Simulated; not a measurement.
# NC2OAsH4, r2SCAN: a self-consistent calculation at fixed positions

Program: an electronic-structure code (development build), plane waves with its own PAW datasets. The system is an isolated atom, molecule or cluster in a periodic box.

## Input

Lengths are in Å, energies in eV and positions fractional. Keys for the starting density, mixing and convergence are left out.

```yaml
crystal:
  lattice:
    - [15.751139, 0.0, 0.0]
    - [0.0, 14.267156, 0.0]
    - [0.0, 0.0, 13.462685]
  atoms:
    - { symbol: "N", position: [0.610055693, 0.580938985, 0.526195276] }
    - { symbol: C, position: [0.56401057, 0.510666488, 0.488898884] }
    - { symbol: O, position: [0.50776546, 0.461721546, 0.549154046] }
    - { symbol: C, position: [0.431562828, 0.512174084, 0.545933769] }
    - { symbol: As, position: [0.350061553, 0.474970697, 0.471286727] }
    - { symbol: H, position: [0.649938447, 0.613527165, 0.485150983] }
    - { symbol: H, position: [0.575812506, 0.495496293, 0.411437312] }
    - { symbol: H, position: [0.421569425, 0.572752668, 0.590433251] }
    - { symbol: H, position: [0.360973397, 0.386472835, 0.409566749] }
kpoints:
  mp_grid: { grid: [1, 1, 1], shift: [0.0, 0.0, 0.0] }
magnetization:
  spin_polarized: false
scf:
  occupations: { method: fixed }
  lower_state_search: "off"
hamiltonian:
  pseudopotentials: { kind: paw }
  xc: r2scan
basis:
  ecutwfc: 500
```

## Result

- Free energy: -6380.1636 eV per cell, -708.9071 eV per atom (its zero depends on the PAW datasets)
- Valence electrons: 38
- k-points at the start of the run: 1
- Spin: not polarised

Electrons near each atom are the smooth valence density's integral over a sphere (radii in Å: N 1.02, C 1.06, O 0.95, As 1.40, H 0.66). The spheres may overlap, only waves up to 11 Å⁻¹ are summed, and the values aren't ionic charges.

| Atom | Electrons |
|---|---|
| N 1 | 5.35 |
| C 2 | 4.82 |
| O 3 | 6.00 |
| C 4 | 4.57 |
| As 5 | 14.61 |
| H 6 | 1.07 |
| H 7 | 0.88 |
| H 8 | 0.90 |
| H 9 | 0.69 |

Long-wave Fourier components of the smooth valence density, as its integral over the cell times exp(-iG·r), in electrons:

| h k l | d, Å | Re | Im |
|---|---|---|---|
| 1 0 0 | 15.751 | -28.5 | -8.56 |
| 0 1 0 | 14.267 | -35.6 | -0.34 |
| 0 0 1 | 13.463 | -35.9 | 0.38 |
| 1 1 0 | 10.574 | 22.7 | 8.68 |
| 1 -1 0 | 10.574 | 30.7 | 8.51 |
| 1 0 1 | 10.234 | 24.7 | 6.72 |
| 1 0 -1 | 10.234 | 28.9 | 9.41 |
| 0 1 1 | 9.792 | 32.7 | -0.07 |
| 0 1 -1 | 9.792 | 34.6 | 0.58 |
| 1 1 1 | 8.316 | -18.9 | -6.47 |
| 1 1 -1 | 8.316 | -23.8 | -9.87 |
| 1 -1 1 | 8.316 | -27.6 | -7.30 |
| 1 -1 -1 | 8.316 | -30.3 | -8.90 |
| 2 0 0 | 7.876 | 7.79 | 8.18 |

This state isn't known to be the ground state.
